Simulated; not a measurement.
# Ta2O6Li2, r2SCAN: a self-consistent calculation at fixed positions

Program: an electronic-structure code (development build), plane waves with its own PAW datasets. The cell is strained, with displaced atoms. It was generated, and needn't be a real material. It carries a charge of -2 e.

## Input

Lengths are in Å, energies in eV and positions fractional. Keys for the starting density, mixing and convergence are left out.

```yaml
crystal:
  lattice:
    - [5.196993, 0.054552, 0.008892]
    - [-2.551253, 4.352472, 0.019367]
    - [-2.574822, 1.457151, 4.67535]
  atoms:
    - { symbol: Ta, position: [0.015459, 0.012727, 0.982585] }
    - { symbol: Ta, position: [0.487278, 0.489403, 0.517372] }
    - { symbol: O, position: [0.149933, 0.321324, 0.174834] }
    - { symbol: O, position: [0.734909, 0.645067, 0.21951] }
    - { symbol: O, position: [0.354447, 0.865596, 0.231958] }
    - { symbol: O, position: [0.222343, 0.385166, 0.69833] }
    - { symbol: O, position: [0.854451, 0.757638, 0.724102] }
    - { symbol: O, position: [0.631996, 0.150204, 0.697239] }
    - { symbol: Li, position: [0.3145, 0.738362, 0.859315] }
    - { symbol: Li, position: [0.776999, 0.221614, 0.346914] }
kpoints:
  mp_grid: { grid: [4, 4, 4], shift: [0.0, 0.5, 0.5] }
magnetization:
  spin_polarized: false
scf:
  occupations: { method: fermi_dirac }
  lower_state_search: "off"
hamiltonian:
  pseudopotentials: { kind: paw }
  xc: r2scan
total_charge: -2
basis:
  ecutwfc: 500
```

## Result

- Free energy: -23698.8074 eV per cell, -2369.8807 eV per atom (its zero depends on the PAW datasets)
- Energy extrapolated to zero smearing: -23698.7318 eV per cell
- Valence electrons: 70
- k-points at the start of the run: 32
- Spin: not polarised

Electrons near each atom are the smooth valence density's integral over a sphere (radii in Å: Ta 1.40, O 0.95, Li 1.40). The spheres may overlap, only waves up to 11 Å⁻¹ are summed, and the values aren't ionic charges.

| Atom | Electrons |
|---|---|
| Ta 1 | 12.29 |
| Ta 2 | 12.65 |
| O 3 | 5.88 |
| O 4 | 5.84 |
| O 5 | 5.92 |
| O 6 | 6.00 |
| O 7 | 5.92 |
| O 8 | 5.93 |
| Li 9 | 3.33 |
| Li 10 | 3.22 |

Long-wave Fourier components of the smooth valence density, as the integral over the cell of the density times exp(-iG·r), in electrons:

| h k l | d, Å | Re | Im |
|---|---|---|---|
| 0 0 1 | 4.672 | -0.07 | 1.90 |
| 1 0 0 | 4.304 | -0.55 | -1.71 |
| 1 -1 -1 | 4.225 | 1.39 | -1.84 |
| 0 1 0 | 4.167 | -2.42 | -0.31 |
| 1 0 -1 | 3.779 | 18.9 | -4.82 |
| 1 -1 0 | 3.739 | 15.8 | 3.86 |
| 0 1 1 | 3.731 | 17.2 | 3.81 |
| 1 0 1 | 2.778 | 10.5 | -3.07 |
| 1 -1 -2 | 2.751 | 8.30 | 4.69 |
| 0 1 -1 | 2.722 | 8.35 | 2.05 |
| 2 -1 -1 | 2.598 | 3.44 | -0.49 |
| 1 1 0 | 2.568 | 2.26 | 0.94 |
| 1 -2 -1 | 2.522 | 3.81 | 0.11 |
| 0 1 2 | 2.372 | -2.40 | 1.07 |

This state isn't known to be the ground state.
